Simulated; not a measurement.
# RhSiCu2S4, r2SCAN: a self-consistent calculation at fixed positions

Program: an electronic-structure code (development build), plane waves with its own PAW datasets. The cell is a known structure type with other elements put in, then strained and with its atoms displaced. It was generated, and needn't be a real material.

## Input

Lengths are in Å, energies in eV and positions fractional. Keys for the starting density, mixing and convergence are left out.

```yaml
crystal:
  lattice:
    - [-0.00255, 5.484346, -0.0124]
    - [5.235035, -0.00255, -0.01905]
    - [2.634908, 2.753047, -5.065883]
  atoms:
    - { symbol: Rh, position: [0.017646, 0.011971, 0.00119], spin: 1.0 }
    - { symbol: Si, position: [0.49744, 0.487024, 0.009224] }
    - { symbol: Cu, position: [0.745717, 0.256459, 0.515811], spin: 1.0 }
    - { symbol: Cu, position: [0.254426, 0.74519, 0.509683], spin: 1.0 }
    - { symbol: S, position: [0.380323, 0.389732, 0.751072] }
    - { symbol: S, position: [0.593481, 0.142123, 0.257417] }
    - { symbol: S, position: [0.84916, 0.861901, 0.778549] }
    - { symbol: S, position: [0.130378, 0.616942, 0.255213] }
kpoints:
  mp_grid: { grid: [4, 4, 4], shift: [0.0, 0.0, 0.0] }
magnetization:
  spin_polarized: true
scf:
  occupations: { method: fermi_dirac }
hamiltonian:
  pseudopotentials: { kind: paw }
  xc: r2scan
basis:
  ecutwfc: 500
```

## Result

- Free energy: -23943.1221 eV per cell, -2992.8903 eV per atom (its zero depends on the PAW datasets)
- Energy extrapolated to zero smearing: -23943.0471 eV per cell
- Valence electrons: 83
- k-points at the start of the run: 36
- Spin: collinear
- Total spin moment of the cell: about 1.2 μB

Electrons near each atom are the smooth valence density's integral over a sphere (radii in Å: Rh 1.40, Si 1.40, Cu 1.40, S 1.32). The spheres may overlap, only waves up to 11 Å⁻¹ are summed, and the values aren't ionic charges. The spin moments are the program's own, from other spheres that don't overlap.

| Atom | Electrons | Spin moment, μB |
|---|---|---|
| Rh 1 | 16.37 | 0.66 |
| Si 2 | 3.83 | 0.01 |
| Cu 3 | 18.76 | 0.03 |
| Cu 4 | 18.81 | 0.03 |
| S 5 | 5.69 | 0.04 |
| S 6 | 5.60 | 0.04 |
| S 7 | 5.53 | 0.04 |
| S 8 | 5.55 | 0.05 |

Long-wave Fourier components of the smooth valence density, as its integral over the cell times exp(-iG·r), in electrons:

| h k l | d, Å | Re | Im |
|---|---|---|---|
| 0 0 1 | 5.050 | -16.9 | 2.42 |
| 1 0 1 | 4.829 | 11.1 | -1.00 |
| 1 0 0 | 4.810 | 9.39 | -1.79 |
| 0 1 1 | 4.662 | 12.9 | -0.78 |
| 0 1 0 | 4.634 | 9.37 | -1.13 |
| 1 -1 0 | 3.789 | -17.5 | -1.02 |
| 1 1 1 | 3.785 | -17.8 | 0.70 |
| 1 1 2 | 3.041 | 39.6 | -17.7 |
| 1 -1 -1 | 3.034 | 42.4 | -8.20 |
| 1 -1 1 | 3.027 | 40.6 | 7.66 |
| 1 1 0 | 3.016 | 40.1 | 8.32 |
| 1 0 2 | 2.875 | 9.93 | -0.63 |
| 1 0 -1 | 2.863 | 11.7 | -0.69 |
| 0 1 2 | 2.841 | 7.36 | 0.08 |

This state isn't known to be the ground state.
